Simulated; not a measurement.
# Sr2Ga2H2Si2, a composed functional: a self-consistent calculation at fixed positions

Program: an electronic-structure code (development build), plane waves with its own PAW datasets. The cell is strained, with displaced atoms. It was generated, and needn't be a real material.

## Input

Lengths are in Å, energies in eV and positions fractional. Keys for the starting density, mixing and convergence are left out.

```yaml
crystal:
  lattice:
    - [6.390246, 3.570338, 0.123847]
    - [-2.175864, 3.649635, 0.045336]
    - [0.046889, 0.0896, 4.953519]
  atoms:
    - { symbol: Sr, position: [0.001035, 0.990958, 0.999023] }
    - { symbol: Sr, position: [0.499332, 0.500519, 0.001165] }
    - { symbol: Ga, position: [0.337228, 0.00538, 0.556616] }
    - { symbol: Ga, position: [0.837577, 0.487856, 0.551386] }
    - { symbol: H, position: [0.333318, 0.011277, 0.901846] }
    - { symbol: H, position: [0.828118, 0.497405, 0.906963] }
    - { symbol: Si, position: [0.164641, 0.498067, 0.447879] }
    - { symbol: Si, position: [0.664758, 0.005374, 0.434854] }
kpoints:
  mp_grid: { grid: [2, 3, 2], shift: [0, 0, 0] }
magnetization:
  spin_polarized: false
scf:
  occupations: { method: fermi_dirac }
hamiltonian:
  pseudopotentials: { kind: paw }
  xc: { preset: r2scan0, exx: 0.06 }
basis:
  ecutwfc: 500
```

## Result

The hybrid ran on the mesh above. Its free energy and density were then corrected to a 3×4×4 mesh, by adding the change that an r2SCAN run showed between the two meshes.

- Free energy: -16003.9185 eV per cell, -2000.4898 eV per atom (its zero depends on the PAW datasets)
- Valence electrons: 56
- k-points at the start of the run: 8
- Spin: not polarised

Electrons near each atom are the smooth valence density's integral over a sphere (radii in Å: Sr 1.40, Ga 1.40, H 0.66, Si 1.40). The spheres may overlap, only waves up to 11 Å⁻¹ are summed, and the values aren't ionic charges.

| Atom | Electrons |
|---|---|
| Sr 1 | 8.02 |
| Sr 2 | 8.02 |
| Ga 3 | 12.24 |
| Ga 4 | 12.22 |
| H 5 | 0.70 |
| H 6 | 0.69 |
| Si 7 | 3.33 |
| Si 8 | 3.32 |

Long-wave Fourier components of the smooth valence density, as its integral over the cell times exp(-iG·r), in electrons:

| h k l | d, Å | Re | Im |
|---|---|---|---|
| 1 0 0 | 7.314 | 0.00 | -0.08 |
| 0 0 1 | 4.950 | -10.1 | 6.51 |
| 0 1 0 | 4.247 | 0.01 | -0.96 |
| 1 0 1 | 4.167 | 0.31 | -0.09 |
| 1 0 -1 | 4.035 | -0.55 | -0.05 |
| 1 -1 0 | 3.719 | -2.17 | -15.6 |
| 2 0 0 | 3.657 | -0.49 | 16.0 |
| 1 1 0 | 3.627 | -1.48 | -15.3 |
| 0 1 1 | 3.259 | 0.45 | 1.58 |
| 0 1 -1 | 3.188 | -0.25 | 0.99 |
| 2 0 1 | 2.991 | 10.5 | -15.3 |
| 1 1 1 | 2.978 | 24.7 | 9.18 |
| 1 -1 -1 | 2.976 | 12.3 | 14.5 |
| 1 -1 1 | 2.971 | 25.3 | 8.18 |

This state isn't known to be the ground state.
